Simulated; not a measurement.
# Eu2Bi2Mn2N2, a composed functional: a self-consistent calculation at fixed positions

Program: an electronic-structure code (development build), plane waves with its own PAW datasets. The cell is a known structure type with other elements put in, at an estimated volume. It was generated, and needn't be a real material.

## Input

Lengths are in Å, energies in eV and positions fractional. Keys for the starting density, mixing and convergence are left out.

```yaml
crystal:
  lattice:
    - [4.261602, 0.0, 0.0]
    - [0.0, 4.261602, 0.0]
    - [0.0, 0.0, 9.390813]
  atoms:
    - { symbol: Eu, position: [0.5, 0.0, 0.34531] }
    - { symbol: Eu, position: [0.0, 0.5, 0.65469] }
    - { symbol: Bi, position: [0.0, 0.5, 0.1684] }
    - { symbol: Bi, position: [0.5, 0.0, 0.8316] }
    - { symbol: Mn, position: [0.0, 0.0, 0.0] }
    - { symbol: Mn, position: [0.5, 0.5, 0.0] }
    - { symbol: "N", position: [0.5, 0.5, 0.5] }
    - { symbol: "N", position: [0.0, 0.0, 0.5] }
kpoints:
  mp_grid: { grid: [4, 4, 2], shift: [0.5, 0.5, 0.0] }
magnetization:
  spin_polarized: false
scf:
  occupations: { method: fermi_dirac }
  lower_state_search: "off"
hamiltonian:
  pseudopotentials: { kind: paw }
  xc: { exchange: b88, correlation: pbe }
basis:
  ecutwfc: 420
```

## Result

- Free energy: -51039.5998 eV per cell, -6379.9500 eV per atom (its zero depends on the PAW datasets)
- Energy extrapolated to zero smearing: -51038.7000 eV per cell
- Valence electrons: 104
- k-points at the start of the run: 6
- Spin: not polarised

Electrons near each atom are the smooth valence density's integral over a sphere (radii in Å: Eu 1.40, Bi 1.40, Mn 1.40, N 1.02). The spheres may overlap, only waves up to 11 Å⁻¹ are summed, and the values aren't ionic charges.

| Atom | Electrons |
|---|---|
| Eu 1 | 14.65 |
| Eu 2 | 14.65 |
| Bi 3 | 13.07 |
| Bi 4 | 13.07 |
| Mn 5 | 14.43 |
| Mn 6 | 14.43 |
| N 7 | 4.48 |
| N 8 | 4.48 |

Long-wave Fourier components of the smooth valence density, as its integral over the cell times exp(-iG·r), in electrons:

| h k l | d, Å | Re | Im |
|---|---|---|---|
| 0 0 1 | 9.391 | 14.8 | 0.00 |
| 0 0 2 | 4.695 | 13.3 | 0.00 |
| 0 1 1 | 3.881 | 0.00 | -1.84 |
| 0 1 -1 | 3.881 | 0.00 | 1.84 |
| 1 0 1 | 3.881 | 0.00 | 1.84 |
| 1 0 -1 | 3.881 | 0.00 | -1.84 |
| 0 1 2 | 3.156 | 0.00 | 32.8 |
| 0 1 -2 | 3.156 | 0.00 | -32.8 |
| 1 0 2 | 3.156 | 0.00 | -32.8 |
| 1 0 -2 | 3.156 | 0.00 | 32.8 |
| 0 0 3 | 3.130 | 17.2 | 0.00 |
| 1 1 0 | 3.013 | -7.41 | 0.00 |
| 1 -1 0 | 3.013 | -7.41 | 0.00 |
| 1 1 1 | 2.869 | 16.7 | 0.00 |

This state isn't known to be the ground state.
